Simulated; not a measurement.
# O12V2Re2Sr4, PBE +U: a self-consistent calculation at fixed positions

Program: an electronic-structure code (development build), plane waves with its own PAW datasets. The cell is a known structure type with other elements put in, at an estimated volume. It was generated, and needn't be a real material.

## Input

Lengths are in Å, energies in eV and positions fractional. Keys for the starting density, mixing and convergence are left out.

```yaml
crystal:
  lattice:
    - [5.54625566, 5.54625566, 0.0]
    - [8.319383, 2.77312734, -3.96376197]
    - [2.77312734, 8.319383, -3.96376197]
  atoms:
    - { symbol: O, position: [0.25895, 0.03075, 0.96925] }
    - { symbol: O, position: [0.75895, 0.53075, 0.46925] }
    - { symbol: O, position: [0.03075, 0.74105, 0.25895] }
    - { symbol: O, position: [0.53075, 0.24105, 0.75895] }
    - { symbol: O, position: [0.24105, 0.46925, 0.53075] }
    - { symbol: O, position: [0.74105, 0.96925, 0.03075] }
    - { symbol: O, position: [0.46925, 0.75895, 0.24105] }
    - { symbol: O, position: [0.96925, 0.25895, 0.74105] }
    - { symbol: V, position: [0.0, 0.0, 0.0] }
    - { symbol: V, position: [0.5, 0.5, 0.5] }
    - { symbol: Re, position: [0.0, 0.5, 0.5] }
    - { symbol: Re, position: [0.5, 0.0, 0.0] }
    - { symbol: Sr, position: [0.25, 0.0, 0.5] }
    - { symbol: Sr, position: [0.75, 0.5, 0.0] }
    - { symbol: Sr, position: [0.25, 0.5, 0.0] }
    - { symbol: Sr, position: [0.75, 0.0, 0.5] }
    - { symbol: O, position: [0.015, 0.2425, 0.2425] }
    - { symbol: O, position: [0.515, 0.7425, 0.7425] }
    - { symbol: O, position: [0.485, 0.2575, 0.2575] }
    - { symbol: O, position: [0.985, 0.7575, 0.7575] }
kpoints:
  mp_grid: { grid: [5, 3, 3], shift: [0.5, 0.5, 0.5] }
magnetization:
  spin_polarized: true
scf:
  occupations: { method: fermi_dirac }
hamiltonian:
  pseudopotentials: { kind: paw }
  xc: pbe
  hubbard:
    projectors: all-electron-ortho-atomic
    sites: [{ species: Re, l: d, u_eff: 2.08 }]
basis:
  ecutwfc: 420
```

## Result

- Free energy: -48560.1255 eV per cell, -2428.0063 eV per atom (its zero depends on the PAW datasets)
- Energy extrapolated to zero smearing: -48560.0001 eV per cell
- Valence electrons: 168
- k-points at the start of the run: 23 (the crystal's symmetry wasn't imposed)
- Spin: collinear
- Total spin moment of the cell: about 0.0 μB

Electrons near each atom are the smooth valence density's integral over a sphere (radii in Å: O 0.95, V 1.40, Re 1.40, Sr 1.40). The spheres may overlap, only waves up to 11 Å⁻¹ are summed, and the values aren't ionic charges. The spin moments are the program's own, from other spheres that don't overlap.

| Atom | Electrons | Spin moment, μB |
|---|---|---|
| O 1 | 5.77 | -0.01 |
| O 2 | 5.77 | 0.01 |
| O 3 | 5.78 | -0.03 |
| O 4 | 5.78 | 0.03 |
| O 5 | 5.77 | 0.01 |
| O 6 | 5.77 | -0.01 |
| O 7 | 5.78 | 0.03 |
| O 8 | 5.78 | -0.03 |
| V 9 | 12.61 | 1.30 |
| V 10 | 12.61 | -1.30 |
| Re 11 | 14.90 | -0.65 |
| Re 12 | 14.90 | 0.65 |
| Sr 13 | 8.07 | 0.00 |
| Sr 14 | 8.07 | 0.00 |
| Sr 15 | 8.07 | 0.00 |
| Sr 16 | 8.07 | 0.00 |
| O 17 | 5.76 | 0.03 |
| O 18 | 5.76 | -0.03 |
| O 19 | 5.76 | -0.03 |
| O 20 | 5.76 | 0.03 |

Long-wave Fourier components of the smooth valence density, as its integral over the cell times exp(-iG·r), in electrons:

| h k l | d, Å | Re | Im |
|---|---|---|---|
| 1 1 0 | 4.545 | -4.79 | 0.00 |
| 1 0 1 | 4.545 | -4.82 | 0.00 |
| 1 1 2 | 4.545 | -4.82 | 0.00 |
| 1 2 1 | 4.545 | -4.79 | 0.00 |
| 0 1 1 | 3.964 | 36.0 | 0.00 |
| 0 1 -1 | 3.922 | 34.4 | 0.00 |
| 2 2 2 | 3.922 | 34.5 | 0.00 |
| 2 1 1 | 2.788 | 29.2 | 0.00 |
| 0 0 2 | 2.788 | 29.1 | 0.00 |
| 0 2 0 | 2.788 | 29.1 | 0.00 |
| 2 3 3 | 2.788 | 29.2 | 0.00 |
| 2 3 1 | 2.773 | 32.9 | 0.00 |
| 2 1 3 | 2.773 | 32.9 | 0.00 |
| 1 0 -1 | 2.386 | 1.99 | 0.00 |

This state isn't known to be the ground state.
